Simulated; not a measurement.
# Tl4Ho2S6, PBE: a self-consistent calculation at fixed positions

Program: an electronic-structure code (development build), plane waves with its own PAW datasets. The cell is a known structure type with other elements put in, at an estimated volume. It was generated, and needn't be a real material.

## Input

Lengths are in Å, energies in eV and positions fractional. Keys for the starting density, mixing and convergence are left out.

```yaml
crystal:
  lattice:
    - [8.171679, 0.0, 0.0]
    - [0.0, 3.886758, 0.0]
    - [-1.38017, 0.0, 10.517453]
  atoms:
    - { symbol: Tl, position: [0.06374, 0.25, 0.66029] }
    - { symbol: Tl, position: [0.93626, 0.75, 0.33971] }
    - { symbol: Tl, position: [0.75009, 0.25, 0.00227] }
    - { symbol: Tl, position: [0.24991, 0.75, 0.99773] }
    - { symbol: Ho, position: [0.41111, 0.25, 0.33548] }
    - { symbol: Ho, position: [0.58889, 0.75, 0.66452] }
    - { symbol: S, position: [0.1362, 0.25, 0.1927] }
    - { symbol: S, position: [0.8638, 0.75, 0.8073] }
    - { symbol: S, position: [0.4565, 0.25, 0.7868] }
    - { symbol: S, position: [0.5435, 0.75, 0.2132] }
    - { symbol: S, position: [0.6888, 0.25, 0.51506] }
    - { symbol: S, position: [0.3112, 0.75, 0.48494] }
kpoints:
  mp_grid: { grid: [3, 5, 2], shift: [0.0, 0.5, 0.5] }
magnetization:
  spin_polarized: false
scf:
  occupations: { method: methfessel_paxton, width: 0.0667 }
  lower_state_search: "off"
hamiltonian:
  pseudopotentials: { kind: paw }
  xc: pbe
basis:
  ecutwfc: 420
```

## Result

- Free energy: -73832.4694 eV per cell, -6152.7058 eV per atom (its zero depends on the PAW datasets)
- Energy extrapolated to zero smearing: -73832.4669 eV per cell
- Valence electrons: 130
- k-points at the start of the run: 9
- Spin: not polarised

Electrons near each atom are the smooth valence density's integral over a sphere (radii in Å: Tl 1.40, Ho 1.40, S 1.32). The spheres may overlap, only waves up to 11 Å⁻¹ are summed, and the values aren't ionic charges.

| Atom | Electrons |
|---|---|
| Tl 1 | 11.13 |
| Tl 2 | 11.13 |
| Tl 3 | 11.13 |
| Tl 4 | 11.13 |
| Ho 5 | 19.04 |
| Ho 6 | 19.04 |
| S 7 | 5.22 |
| S 8 | 5.22 |
| S 9 | 5.24 |
| S 10 | 5.24 |
| S 11 | 5.26 |
| S 12 | 5.26 |

Long-wave Fourier components of the smooth valence density, as its integral over the cell times exp(-iG·r), in electrons:

| h k l | d, Å | Re | Im |
|---|---|---|---|
| 0 0 1 | 10.518 | -13.8 | 0.00 |
| 1 0 0 | 8.102 | -18.8 | 0.00 |
| 1 0 -1 | 6.865 | 24.4 | 0.00 |
| 1 0 1 | 6.049 | -5.47 | 0.00 |
| 0 0 2 | 5.259 | -11.4 | 0.00 |
| 1 0 -2 | 4.699 | -1.66 | 0.00 |
| 1 0 2 | 4.170 | 13.6 | 0.00 |
| 2 0 0 | 4.051 | 8.52 | 0.00 |
| 2 0 -1 | 3.957 | -49.1 | 0.00 |
| 0 1 1 | 3.646 | -11.5 | 0.00 |
| 0 1 -1 | 3.646 | 11.5 | 0.00 |
| 2 0 1 | 3.626 | 0.48 | 0.00 |
| 0 0 3 | 3.506 | 45.0 | 0.00 |
| 1 1 0 | 3.504 | -6.64 | 0.00 |

This state isn't known to be the ground state.
